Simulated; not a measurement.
# Tb3Ti3SiGa2, PBE +U: a self-consistent calculation at fixed positions

Program: an electronic-structure code (development build), plane waves with its own PAW datasets. The cell is a known structure type with other elements put in, at an estimated volume. It was generated, and needn't be a real material.

## Input

Lengths are in Å, energies in eV and positions fractional. Keys for the starting density, mixing and convergence are left out.

```yaml
crystal:
  lattice:
    - [7.15279059, 0.0, 0.0]
    - [-3.57639479, 6.19450097, 0.0]
    - [0.0, 0.0, 4.37353718]
  atoms:
    - { symbol: Tb, position: [0.564, 0.0, 0.5], spin: 6.0 }
    - { symbol: Tb, position: [0.436, 0.436, 0.5], spin: 6.0 }
    - { symbol: Tb, position: [0.0, 0.564, 0.5], spin: 6.0 }
    - { symbol: Ti, position: [0.244, 0.0, 0.0], spin: 1.0 }
    - { symbol: Ti, position: [0.756, 0.756, 0.0], spin: 1.0 }
    - { symbol: Ti, position: [0.0, 0.244, 0.0], spin: 1.0 }
    - { symbol: Si, position: [0.0, 0.0, 0.5] }
    - { symbol: Ga, position: [0.3333, 0.6667, 0.0] }
    - { symbol: Ga, position: [0.6667, 0.3333, 0.0] }
kpoints:
  mp_grid: { grid: [3, 3, 4], shift: [0.0, 0.0, 0.5] }
magnetization:
  spin_polarized: true
scf:
  occupations: { method: gaussian, width: 0.0121 }
hamiltonian:
  pseudopotentials: { kind: paw }
  xc: pbe
  hubbard:
    projectors: atomic
    sites:
      - { species: Tb, l: f, u_eff: 2.96 }
      - { species: Ti, l: d, u_eff: 3.61 }
basis:
  ecutwfc: 420
```

## Result

- Free energy: -45524.6254 eV per cell, -5058.2917 eV per atom (its zero depends on the PAW datasets)
- Energy extrapolated to zero smearing: -45524.6254 eV per cell
- Valence electrons: 123
- k-points at the start of the run: 18 (the crystal's symmetry wasn't imposed)
- Spin: collinear
- Total spin moment of the cell: about 26.1 μB

Electrons near each atom are the smooth valence density's integral over a sphere (radii in Å: Tb 1.40, Ti 1.40, Si 1.40, Ga 1.40). The spheres may overlap, only waves up to 11 Å⁻¹ are summed, and the values aren't ionic charges. The spin moments are the program's own, from other spheres that don't overlap.

| Atom | Electrons | Spin moment, μB |
|---|---|---|
| Tb 1 | 16.74 | 6.19 |
| Tb 2 | 16.74 | 6.19 |
| Tb 3 | 16.74 | 6.19 |
| Ti 4 | 10.76 | 1.74 |
| Ti 5 | 10.76 | 1.75 |
| Ti 6 | 10.76 | 1.75 |
| Si 7 | 3.36 | -0.18 |
| Ga 8 | 12.28 | -0.06 |
| Ga 9 | 12.28 | -0.06 |

Long-wave Fourier components of the smooth valence density, as its integral over the cell times exp(-iG·r), in electrons:

| h k l | d, Å | Re | Im |
|---|---|---|---|
| 0 1 0 | 6.194 | -11.4 | 0.00 |
| 1 0 0 | 6.194 | -11.4 | 0.00 |
| 1 -1 0 | 6.194 | -11.4 | 0.00 |
| 0 0 1 | 4.373 | 3.59 | 0.00 |
| 1 1 0 | 3.576 | -0.74 | 3.60 |
| 1 -2 0 | 3.576 | -0.74 | 3.60 |
| 2 -1 0 | 3.576 | -0.74 | -3.60 |
| 0 1 1 | 3.573 | 8.10 | 0.00 |
| 0 1 -1 | 3.573 | 8.10 | 0.00 |
| 1 0 1 | 3.573 | 8.10 | 0.00 |
| 1 0 -1 | 3.573 | 8.10 | 0.00 |
| 1 -1 1 | 3.573 | 8.09 | 0.00 |
| 1 -1 -1 | 3.573 | 8.09 | 0.00 |
| 0 2 0 | 3.097 | 12.6 | 0.00 |

This state isn't known to be the ground state. An open f shell has many self-consistent states, and a run often ends in a higher one.
